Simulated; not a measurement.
# Sr2PFeO6, r2SCAN +U: a self-consistent calculation at fixed positions

Program: an electronic-structure code (development build), plane waves with its own PAW datasets. The cell is a known structure type with other elements put in, at an estimated volume. It was generated, and needn't be a real material.

## Input

Lengths are in Å, energies in eV and positions fractional. Keys for the starting density, mixing and convergence are left out.

```yaml
crystal:
  lattice:
    - [0.0, 5.32854475, 0.0]
    - [5.32854475, 0.0, 0.0]
    - [2.66427238, 2.66427238, -3.87587576]
  atoms:
    - { symbol: Sr, position: [0.258, 0.758, 0.484] }
    - { symbol: Sr, position: [0.758, 0.258, 0.484] }
    - { symbol: P, position: [0.001, 0.001, 0.998] }
    - { symbol: Fe, position: [0.496, 0.496, 0.008] }
    - { symbol: O, position: [0.767, 0.767, 0.466] }
    - { symbol: O, position: [0.232, 0.232, 0.536] }
    - { symbol: O, position: [0.263, 0.263, 0.956] }
    - { symbol: O, position: [0.263, 0.781, 0.956] }
    - { symbol: O, position: [0.781, 0.781, 0.956] }
    - { symbol: O, position: [0.781, 0.263, 0.956] }
kpoints:
  mp_grid: { grid: [4, 4, 5], shift: [0.5, 0.5, 0.5] }
magnetization:
  spin_polarized: false
scf:
  occupations: { method: fermi_dirac }
  lower_state_search: "off"
hamiltonian:
  pseudopotentials: { kind: paw }
  xc: r2scan
  hubbard:
    projectors: all-electron-ortho-atomic
    sites: [{ species: Fe, l: d, u_eff: 2.35 }]
basis:
  ecutwfc: 500
```

## Result

- Free energy: -15771.7404 eV per cell, -1577.1740 eV per atom (its zero depends on the PAW datasets)
- Energy extrapolated to zero smearing: -15771.6546 eV per cell
- Valence electrons: 77
- k-points at the start of the run: 26
- Spin: not polarised

Electrons near each atom are the smooth valence density's integral over a sphere (radii in Å: Sr 1.40, P 1.39, Fe 1.40, O 0.95). The spheres may overlap, only waves up to 11 Å⁻¹ are summed, and the values aren't ionic charges.

| Atom | Electrons |
|---|---|
| Sr 1 | 8.09 |
| Sr 2 | 8.09 |
| P 3 | 6.70 |
| Fe 4 | 16.13 |
| O 5 | 5.76 |
| O 6 | 5.79 |
| O 7 | 5.77 |
| O 8 | 5.77 |
| O 9 | 5.77 |
| O 10 | 5.77 |

Eigenvalues of the Hubbard occupation matrices (for one spin):

- Fe 4 3d: 0.19 0.24 0.84 0.95 0.95

Long-wave Fourier components of the smooth valence density, as its integral over the cell times exp(-iG·r), in electrons:

| h k l | d, Å | Re | Im |
|---|---|---|---|
| 0 1 0 | 4.391 | -8.17 | -0.52 |
| 0 1 1 | 4.391 | -8.16 | 0.52 |
| 1 0 0 | 4.391 | -8.17 | -0.52 |
| 1 0 1 | 4.391 | -8.16 | 0.52 |
| 0 0 1 | 3.876 | 12.6 | 3.83 |
| 1 1 1 | 3.768 | 13.2 | 0.00 |
| 1 -1 0 | 3.768 | 13.2 | 0.00 |
| 1 1 0 | 2.702 | 11.6 | -0.30 |
| 1 1 2 | 2.702 | 11.6 | 0.30 |
| 1 -1 1 | 2.702 | 11.6 | 0.30 |
| 1 -1 -1 | 2.702 | 11.6 | -0.30 |
| 0 2 1 | 2.664 | 11.3 | 0.00 |
| 2 0 1 | 2.664 | 11.3 | 0.00 |
| 0 1 -1 | 2.325 | -10.5 | -1.10 |

This state isn't known to be the ground state.
